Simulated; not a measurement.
# Os4B8, PBE: a self-consistent calculation at fixed positions

Program: an electronic-structure code (development build), plane waves with its own PAW datasets. The cell is a slab in vacuum. It was generated, and needn't be a real material.

## Input

Lengths are in Å, energies in eV and positions fractional. Keys for the starting density, mixing and convergence are left out.

```yaml
crystal:
  lattice:
    - [4.839877, 0.0, 0.0]
    - [-1.50509, 5.212617, 0.0]
    - [0.0, 0.0, 14.727269]
  atoms:
    - { symbol: Os, position: [0.398535, 0.851348, 0.121075] }
    - { symbol: Os, position: [0.661945, 0.683445, 0.265494] }
    - { symbol: Os, position: [0.877579, 0.481005, 0.019207] }
    - { symbol: Os, position: [0.175621, 0.292864, 0.170064] }
    - { symbol: B, position: [0.676156, 0.778036, 0.02403] }
    - { symbol: B, position: [0.962469, 0.607585, 0.165282] }
    - { symbol: B, position: [0.801196, 0.099851, 0.084476] }
    - { symbol: B, position: [0.076519, 0.915706, 0.223374] }
    - { symbol: B, position: [0.478936, 0.22282, 0.062324] }
    - { symbol: B, position: [0.758006, 0.060584, 0.212238] }
    - { symbol: B, position: [0.589863, 0.5455, 0.116855] }
    - { symbol: B, position: [0.866119, 0.394832, 0.257341] }
kpoints:
  mp_grid: { grid: [4, 4, 1], shift: [0.0, 0.0, 0.0] }
magnetization:
  spin_polarized: false
scf:
  occupations: { method: fermi_dirac }
  lower_state_search: "off"
hamiltonian:
  pseudopotentials: { kind: paw }
  xc: pbe
basis:
  ecutwfc: 420
```

## Result

- Free energy: -46776.4122 eV per cell, -3898.0343 eV per atom (its zero depends on the PAW datasets)
- Energy extrapolated to zero smearing: -46776.3107 eV per cell
- Valence electrons: 88
- k-points at the start of the run: 10
- Spin: not polarised

Electrons near each atom are the smooth valence density's integral over a sphere (radii in Å: Os 1.40, B 1.15). The spheres may overlap, only waves up to 11 Å⁻¹ are summed, and the values aren't ionic charges.

| Atom | Electrons |
|---|---|
| Os 1 | 15.42 |
| Os 2 | 15.06 |
| Os 3 | 15.01 |
| Os 4 | 15.26 |
| B 5 | 2.99 |
| B 6 | 3.40 |
| B 7 | 3.20 |
| B 8 | 3.07 |
| B 9 | 3.05 |
| B 10 | 3.22 |
| B 11 | 3.47 |
| B 12 | 3.03 |

Long-wave Fourier components of the smooth valence density, as the integral over the cell of the density times exp(-iG·r), in electrons:

| h k l | d, Å | Re | Im |
|---|---|---|---|
| 0 0 1 | 14.727 | 45.4 | -57.8 |
| 0 0 2 | 7.364 | -9.95 | -38.9 |
| 0 1 0 | 5.213 | -12.9 | 7.84 |
| 0 1 1 | 4.914 | -0.44 | 3.38 |
| 0 1 -1 | 4.914 | -14.3 | -4.84 |
| 0 0 3 | 4.909 | -8.46 | -2.47 |
| 1 0 0 | 4.650 | -0.68 | 8.93 |
| 1 0 1 | 4.434 | 4.15 | 5.37 |
| 1 0 -1 | 4.434 | 0.51 | -2.12 |
| 0 1 2 | 4.255 | -6.92 | -7.45 |
| 0 1 -2 | 4.255 | -1.88 | -2.61 |
| 1 -1 0 | 4.077 | 0.00 | 4.22 |
| 1 0 2 | 3.932 | -6.90 | 5.50 |
| 1 0 -2 | 3.932 | 16.1 | 0.97 |

This state isn't known to be the ground state.
